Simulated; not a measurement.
# Br4Os, PBE with spin-orbit coupling: a self-consistent calculation at fixed positions

Program: an electronic-structure code (development build), plane waves with its own PAW datasets. The cell is a known structure type with other elements put in, at an estimated volume. It was generated, and needn't be a real material.

## Input

Lengths are in Å, energies in eV and positions fractional. Keys for the starting density, mixing and convergence are left out.

```yaml
crystal:
  lattice:
    - [4.184823, 4.394355, 0.0]
    - [4.184823, -4.394355, 0.0]
    - [0.0, 0.0, -3.757844]
  atoms:
    - { symbol: Br, position: [0.1894, 0.8106, 0.5] }
    - { symbol: Br, position: [0.8106, 0.1894, 0.5] }
    - { symbol: Os, position: [0.0, 0.0, 0.0], spin: 2, spin_axis: [0.68963, 0.72416, 0.0] }
    - { symbol: Br, position: [0.2852, 0.2852, 0.0] }
    - { symbol: Br, position: [0.7148, 0.7148, 0.0] }
kpoints:
  mp_grid: { grid: [3, 3, 5], shift: [0.5, 0.5, 0.0] }
magnetization:
  noncollinear: true
  spin_orbit: true
scf:
  occupations: { method: fermi_dirac }
hamiltonian:
  pseudopotentials: { kind: paw_fr }
  xc: pbe
basis:
  ecutwfc: 420
```

## Result

- Free energy: -22548.6078 eV per cell, -4509.7216 eV per atom (its zero depends on the PAW datasets)
- Energy extrapolated to zero smearing: -22548.5632 eV per cell
- Valence electrons: 44
- k-points at the start of the run: 15
- Spin: spinor wavefunctions
- Total spin moment of the cell: about (0.0, 1.2, 0.0) μB

Electrons near each atom are the smooth valence density's integral over a sphere (radii in Å: Br 1.40, Os 1.40). The spheres may overlap, only waves up to 11 Å⁻¹ are summed, and the values aren't ionic charges. The spin moments are the program's own, under a smooth weight round each atom that overlaps its neighbours', so an atom can show some of a neighbour's spin and they needn't add up to the total.

| Atom | Electrons | Spin moment (x, y, z), μB |
|---|---|---|
| Br 1 | 6.15 | 0.00, 0.03, 0.00 |
| Br 2 | 6.15 | 0.00, 0.03, 0.00 |
| Os 3 | 14.86 | 0.00, 0.62, 0.00 |
| Br 4 | 6.12 | 0.00, 0.12, 0.00 |
| Br 5 | 6.12 | 0.00, 0.12, 0.00 |

Long-wave Fourier components of the smooth valence density, as its integral over the cell times exp(-iG·r), in electrons:

| h k l | d, Å | Re | Im |
|---|---|---|---|
| 0 1 0 | 6.061 | 15.3 | 0.00 |
| 1 0 0 | 6.061 | 15.3 | 0.00 |
| 1 -1 0 | 4.394 | 14.5 | 0.00 |
| 1 1 0 | 4.185 | 12.2 | 0.00 |
| 0 0 1 | 3.758 | 10.8 | 0.00 |
| 0 1 1 | 3.194 | 5.87 | 0.00 |
| 0 1 -1 | 3.194 | 5.87 | 0.00 |
| 1 0 1 | 3.194 | 5.87 | 0.00 |
| 1 0 -1 | 3.194 | 5.87 | 0.00 |
| 0 2 0 | 3.030 | -0.20 | 0.00 |
| 2 0 0 | 3.030 | -0.20 | 0.00 |
| 1 -1 1 | 2.856 | 17.4 | 0.00 |
| 1 -1 -1 | 2.856 | 17.4 | 0.00 |
| 1 1 1 | 2.796 | -1.01 | 0.00 |

This state isn't known to be the ground state.
